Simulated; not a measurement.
# SnPd2Sc, a composed functional: a self-consistent calculation at fixed positions

Program: an electronic-structure code (development build), plane waves with its own PAW datasets. The cell matches entry 1522424 of the Crystallography Open Database, at 1.020 times its volume per atom.

## Input

Lengths are in Å, energies in eV and positions fractional. Keys for the starting density, mixing and convergence are left out.

```yaml
crystal:
  lattice:
    - [0.0, 3.272595, 3.272595]
    - [3.272595, 0.0, 3.272595]
    - [3.272595, 3.272595, 0.0]
  atoms:
    - { symbol: Sn, position: [0.5, 0.5, 0.5] }
    - { symbol: Pd, position: [0.25, 0.25, 0.25], spin: 1.0 }
    - { symbol: Pd, position: [0.75, 0.75, 0.75], spin: 1.0 }
    - { symbol: Sc, position: [0.0, 0.0, 0.0] }
kpoints:
  mp_grid: { grid: [3, 3, 3], shift: [0, 0, 0] }
magnetization:
  spin_polarized: true
scf:
  occupations: { method: fermi_dirac }
hamiltonian:
  pseudopotentials: { kind: paw }
  xc:
    exchange: pbe
    correlation: pbe
    exx: { coeff: 0.233, omega: 0.193 }
basis:
  ecutwfc: 420
```

## Result

The hybrid ran on the mesh above. Its free energy and density were then corrected to a 5×5×5 mesh, by adding the change that a PBE run showed between the two meshes.

- Free energy: -22118.3463 eV per cell, -5529.5866 eV per atom (its zero depends on the PAW datasets)
- Valence electrons: 61
- k-points at the start of the run: 4
- Spin: collinear
- Total spin moment of the cell: about 0.1 μB

Electrons near each atom are the smooth valence density's integral over a sphere (radii in Å: Sn 1.40, Pd 1.40, Sc 1.40). The spheres may overlap, only waves up to 11 Å⁻¹ are summed, and the values aren't ionic charges. The spin moments are the program's own, from other spheres that don't overlap.

| Atom | Electrons | Spin moment, μB |
|---|---|---|
| Sn 1 | 12.36 | 0.01 |
| Pd 2 | 17.45 | 0.02 |
| Pd 3 | 17.45 | 0.02 |
| Sc 4 | 9.49 | 0.05 |

Long-wave Fourier components of the smooth valence density, as its integral over the cell times exp(-iG·r), in electrons:

| h k l | d, Å | Re | Im |
|---|---|---|---|
| 0 0 1 | 3.779 | -2.28 | 0.00 |
| 0 1 0 | 3.779 | -2.28 | 0.00 |
| 1 0 0 | 3.779 | -2.28 | 0.00 |
| 1 1 1 | 3.779 | -2.28 | 0.00 |
| 0 1 1 | 3.273 | -9.53 | 0.00 |
| 1 0 1 | 3.273 | -9.53 | 0.00 |
| 1 1 0 | 3.273 | -9.53 | 0.00 |
| 0 1 -1 | 2.314 | 29.1 | 0.00 |
| 1 0 -1 | 2.314 | 29.1 | 0.00 |
| 1 1 2 | 2.314 | 29.1 | 0.00 |
| 1 2 1 | 2.314 | 29.1 | 0.00 |
| 1 -1 0 | 2.314 | 29.1 | 0.00 |
| 2 1 1 | 2.314 | 29.1 | 0.00 |
| 0 1 2 | 1.973 | -1.17 | 0.00 |

This state isn't known to be the ground state.
